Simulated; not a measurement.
# NC5SeH5, PBE: a self-consistent calculation at fixed positions

Program: an electronic-structure code (development build), plane waves with its own PAW datasets. The system is an isolated atom, molecule or cluster in a periodic box.

## Input

Lengths are in Å, energies in eV and positions fractional. Keys for the starting density, mixing and convergence are left out.

```yaml
crystal:
  lattice:
    - [15.765692, 0.0, 0.0]
    - [0.0, 14.217761, 0.0]
    - [0.0, 0.0, 17.010178]
  atoms:
    - { symbol: "N", position: [0.555470971, 0.575391899, 0.485128613] }
    - { symbol: C, position: [0.575648714, 0.549778896, 0.560296614] }
    - { symbol: C, position: [0.521067728, 0.488529187, 0.600254997] }
    - { symbol: C, position: [0.447033292, 0.454398319, 0.56447281] }
    - { symbol: C, position: [0.430392359, 0.484547997, 0.486920398] }
    - { symbol: C, position: [0.485791266, 0.543369344, 0.449132551] }
    - { symbol: Se, position: [0.461406919, 0.585947895, 0.340511833] }
    - { symbol: H, position: [0.63260939, 0.574286903, 0.589490639] }
    - { symbol: H, position: [0.535965496, 0.46588935, 0.659488167] }
    - { symbol: H, position: [0.407513555, 0.407389536, 0.5947233] }
    - { symbol: H, position: [0.374030172, 0.458700207, 0.45808649] }
    - { symbol: H, position: [0.36739061, 0.592610464, 0.350084638] }
kpoints:
  mp_grid: { grid: [1, 1, 1], shift: [0.0, 0.0, 0.0] }
magnetization:
  spin_polarized: false
scf:
  occupations: { method: fermi_dirac }
  lower_state_search: "off"
hamiltonian:
  pseudopotentials: { kind: paw }
  xc: pbe
basis:
  ecutwfc: 420
```

## Result

- Free energy: -7185.9854 eV per cell, -598.8321 eV per atom (its zero depends on the PAW datasets)
- Energy extrapolated to zero smearing: -7185.9854 eV per cell
- Valence electrons: 46
- k-points at the start of the run: 1
- Spin: not polarised

Electrons near each atom are the smooth valence density's integral over a sphere (radii in Å: N 1.02, C 1.06, Se 1.40, H 0.66). The spheres may overlap, only waves up to 11 Å⁻¹ are summed, and the values aren't ionic charges.

| Atom | Electrons |
|---|---|
| N 1 | 5.42 |
| C 2 | 4.74 |
| C 3 | 4.68 |
| C 4 | 4.67 |
| C 5 | 4.72 |
| C 6 | 4.68 |
| Se 7 | 15.21 |
| H 8 | 0.88 |
| H 9 | 0.88 |
| H 10 | 0.92 |
| H 11 | 0.89 |
| H 12 | 0.69 |

Long-wave Fourier components of the smooth valence density, as its integral over the cell times exp(-iG·r), in electrons:

| h k l | d, Å | Re | Im |
|---|---|---|---|
| 0 0 1 | 17.010 | -35.2 | -9.26 |
| 1 0 0 | 15.766 | -42.3 | -3.99 |
| 0 1 0 | 14.218 | -41.1 | 10.9 |
| 1 0 1 | 11.563 | 27.6 | 11.0 |
| 1 0 -1 | 11.563 | 36.8 | -6.75 |
| 0 1 1 | 10.909 | 39.7 | 0.31 |
| 0 1 -1 | 10.909 | 23.9 | -14.2 |
| 1 1 0 | 10.558 | 37.7 | -6.67 |
| 1 -1 0 | 10.558 | 37.9 | 13.6 |
| 1 1 1 | 8.971 | -31.6 | -4.75 |
| 1 1 -1 | 8.971 | -24.6 | 13.8 |
| 1 -1 1 | 8.971 | -18.5 | -13.0 |
| 1 -1 -1 | 8.971 | -41.6 | -3.73 |
| 0 0 2 | 8.505 | 12.3 | 7.53 |

This state isn't known to be the ground state.
